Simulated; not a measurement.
# P2Eu2Au2, PBE +U: a self-consistent calculation at fixed positions

Program: an electronic-structure code (development build), plane waves with its own PAW datasets. The cell matches entry 7209386 of the Crystallography Open Database, at 1.003 times its volume per atom.

## Input

Lengths are in Å, energies in eV and positions fractional. Keys for the starting density, mixing and convergence are left out.

```yaml
crystal:
  lattice:
    - [4.31721991, 0.0, 0.0]
    - [-2.15860995, 3.73882455, 0.0]
    - [0.0, 0.0, 8.26607976]
  atoms:
    - { symbol: P, position: [0.3333, 0.6667, 0.25] }
    - { symbol: P, position: [0.6666, 0.3333, 0.75] }
    - { symbol: Eu, position: [0.0, 0.0, 0.0] }
    - { symbol: Eu, position: [0.0, 0.0, 0.5] }
    - { symbol: Au, position: [0.3333, 0.6667, 0.75] }
    - { symbol: Au, position: [0.6666, 0.3333, 0.25] }
kpoints:
  mp_grid: { grid: [5, 5, 2], shift: [0.0, 0.0, 0.0] }
magnetization:
  spin_polarized: true
scf:
  occupations: { method: methfessel_paxton, width: 0.0861 }
hamiltonian:
  pseudopotentials: { kind: paw }
  xc: pbe
  hubbard:
    projectors: all-electron-ortho-atomic
    sites: [{ species: Eu, l: f, u: 3.77, j: 0.53 }]
basis:
  ecutwfc: 420
```

## Result

- Free energy: -45348.1847 eV per cell, -7558.0308 eV per atom (its zero depends on the PAW datasets)
- Energy extrapolated to zero smearing: -45348.1847 eV per cell
- Valence electrons: 82
- k-points at the start of the run: 18
- Spin: collinear
- Total spin moment of the cell: about 13.9 μB

Electrons near each atom are the smooth valence density's integral over a sphere (radii in Å: P 1.39, Eu 1.40, Au 1.40). The spheres may overlap, only waves up to 11 Å⁻¹ are summed, and the values aren't ionic charges. The spin moments are the program's own, from other spheres that don't overlap.

| Atom | Electrons | Spin moment, μB |
|---|---|---|
| P 1 | 4.64 | -0.05 |
| P 2 | 4.64 | -0.05 |
| Eu 3 | 14.85 | 6.88 |
| Eu 4 | 14.85 | 6.88 |
| Au 5 | 18.02 | -0.02 |
| Au 6 | 18.02 | -0.02 |

Long-wave Fourier components of the smooth valence density, as its integral over the cell times exp(-iG·r), in electrons:

| h k l | d, Å | Re | Im |
|---|---|---|---|
| 0 0 2 | 4.133 | -10.5 | 0.00 |
| 0 1 0 | 3.739 | 6.63 | 0.00 |
| 1 0 0 | 3.739 | 6.62 | -0.01 |
| 1 -1 0 | 3.739 | 6.62 | -0.01 |
| 0 1 1 | 3.407 | -18.4 | 0.00 |
| 0 1 -1 | 3.407 | 18.4 | 0.00 |
| 1 0 1 | 3.407 | 18.4 | 0.01 |
| 1 0 -1 | 3.407 | -18.4 | -0.01 |
| 1 -1 1 | 3.407 | -18.4 | -0.01 |
| 1 -1 -1 | 3.407 | 18.4 | 0.01 |
| 0 1 2 | 2.773 | 30.5 | 0.00 |
| 0 1 -2 | 2.773 | 30.5 | 0.00 |
| 1 0 2 | 2.773 | 30.5 | 0.00 |
| 1 0 -2 | 2.773 | 30.5 | 0.00 |

This state isn't known to be the ground state.
